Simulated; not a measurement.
# Mn4C4O12, PBE +U: a self-consistent calculation at fixed positions

Program: an electronic-structure code (development build), plane waves with its own PAW datasets. The cell matches entry 1548822 of the Crystallography Open Database, at 1.047 times its volume per atom.

## Input

Lengths are in Å, energies in eV and positions fractional. Keys for the starting density, mixing and convergence are left out.

```yaml
crystal:
  lattice:
    - [0.0, 2.7980656, 10.58831808]
    - [4.84637919, 0.0, 0.0]
    - [0.0, -2.79805545, 5.29415904]
  atoms:
    - { symbol: Mn, position: [0.0, 0.0, 0.0] }
    - { symbol: Mn, position: [0.5, 0.5, 0.0] }
    - { symbol: Mn, position: [0.0, 0.5, 0.5] }
    - { symbol: Mn, position: [0.5, 0.0, 0.5] }
    - { symbol: C, position: [0.25, 0.0, 0.25] }
    - { symbol: C, position: [0.75, 0.5, 0.25] }
    - { symbol: C, position: [0.25, 0.5, 0.75] }
    - { symbol: C, position: [0.75, 0.0, 0.75] }
    - { symbol: O, position: [0.25, 0.2695, 0.25] }
    - { symbol: O, position: [0.75, 0.7695, 0.25] }
    - { symbol: O, position: [0.38475, 0.86525, 0.9805] }
    - { symbol: O, position: [0.88475, 0.36525, 0.9805] }
    - { symbol: O, position: [0.11525, 0.86525, 0.5195] }
    - { symbol: O, position: [0.61525, 0.36525, 0.5195] }
    - { symbol: O, position: [0.25, 0.2305, 0.75] }
    - { symbol: O, position: [0.75, 0.7305, 0.75] }
    - { symbol: O, position: [0.11525, 0.63475, 0.0195] }
    - { symbol: O, position: [0.61525, 0.13475, 0.0195] }
    - { symbol: O, position: [0.38475, 0.63475, 0.4805] }
    - { symbol: O, position: [0.88475, 0.13475, 0.4805] }
kpoints:
  mp_grid: { grid: [3, 4, 5], shift: [0.0, 0.0, 0.0] }
magnetization:
  spin_polarized: true
scf:
  occupations: { method: gaussian, width: 0.0117 }
hamiltonian:
  pseudopotentials: { kind: paw }
  xc: pbe
  hubbard:
    projectors: all-electron-ortho-atomic
    sites: [{ species: Mn, l: d, u_eff: 1.09 }]
basis:
  ecutwfc: 420
```

## Result

- Free energy: -23406.4409 eV per cell, -1170.3220 eV per atom (its zero depends on the PAW datasets)
- Energy extrapolated to zero smearing: -23406.4409 eV per cell
- Valence electrons: 148
- k-points at the start of the run: 31 (the crystal's symmetry wasn't imposed)
- Spin: collinear
- Total spin moment of the cell: about 0.0 μB

Electrons near each atom are the smooth valence density's integral over a sphere (radii in Å: Mn 1.40, C 1.06, O 0.95). The spheres may overlap, only waves up to 11 Å⁻¹ are summed, and the values aren't ionic charges. The spin moments are the program's own, from other spheres that don't overlap.

| Atom | Electrons | Spin moment, μB |
|---|---|---|
| Mn 1 | 13.92 | -4.25 |
| Mn 2 | 13.92 | -4.25 |
| Mn 3 | 13.92 | 4.25 |
| Mn 4 | 13.92 | 4.25 |
| C 5 | 5.72 | 0.00 |
| C 6 | 5.72 | 0.00 |
| C 7 | 5.72 | 0.00 |
| C 8 | 5.72 | 0.00 |
| O 9 | 5.93 | 0.00 |
| O 10 | 5.93 | 0.00 |
| O 11 | 5.93 | 0.00 |
| O 12 | 5.93 | 0.00 |
| O 13 | 5.93 | 0.00 |
| O 14 | 5.93 | 0.00 |
| O 15 | 5.93 | 0.00 |
| O 16 | 5.93 | 0.00 |
| O 17 | 5.93 | 0.00 |
| O 18 | 5.93 | 0.00 |
| O 19 | 5.93 | 0.00 |
| O 20 | 5.93 | 0.00 |

Long-wave Fourier components of the smooth valence density, as its integral over the cell times exp(-iG·r), in electrons:

| h k l | d, Å | Re | Im |
|---|---|---|---|
| 2 0 0 | 3.711 | 21.0 | 0.00 |
| 1 1 1 | 3.711 | 21.0 | 0.00 |
| 1 -1 1 | 3.711 | 21.0 | 0.00 |
| 3 1 1 | 2.884 | 61.0 | 0.00 |
| 3 -1 1 | 2.884 | 61.0 | 0.00 |
| 2 0 2 | 2.884 | 61.0 | 0.00 |
| 4 0 2 | 2.647 | -17.9 | 0.00 |
| 1 1 -1 | 2.423 | 23.5 | 0.00 |
| 1 -1 -1 | 2.423 | 23.5 | 0.00 |
| 0 2 0 | 2.423 | 23.5 | 0.00 |
| 3 1 0 | 2.203 | 30.5 | 0.00 |
| 3 -1 0 | 2.203 | -30.5 | 0.00 |
| 2 2 1 | 2.203 | -30.5 | 0.00 |
| 2 -2 1 | 2.203 | 30.5 | 0.00 |

This state isn't known to be the ground state.
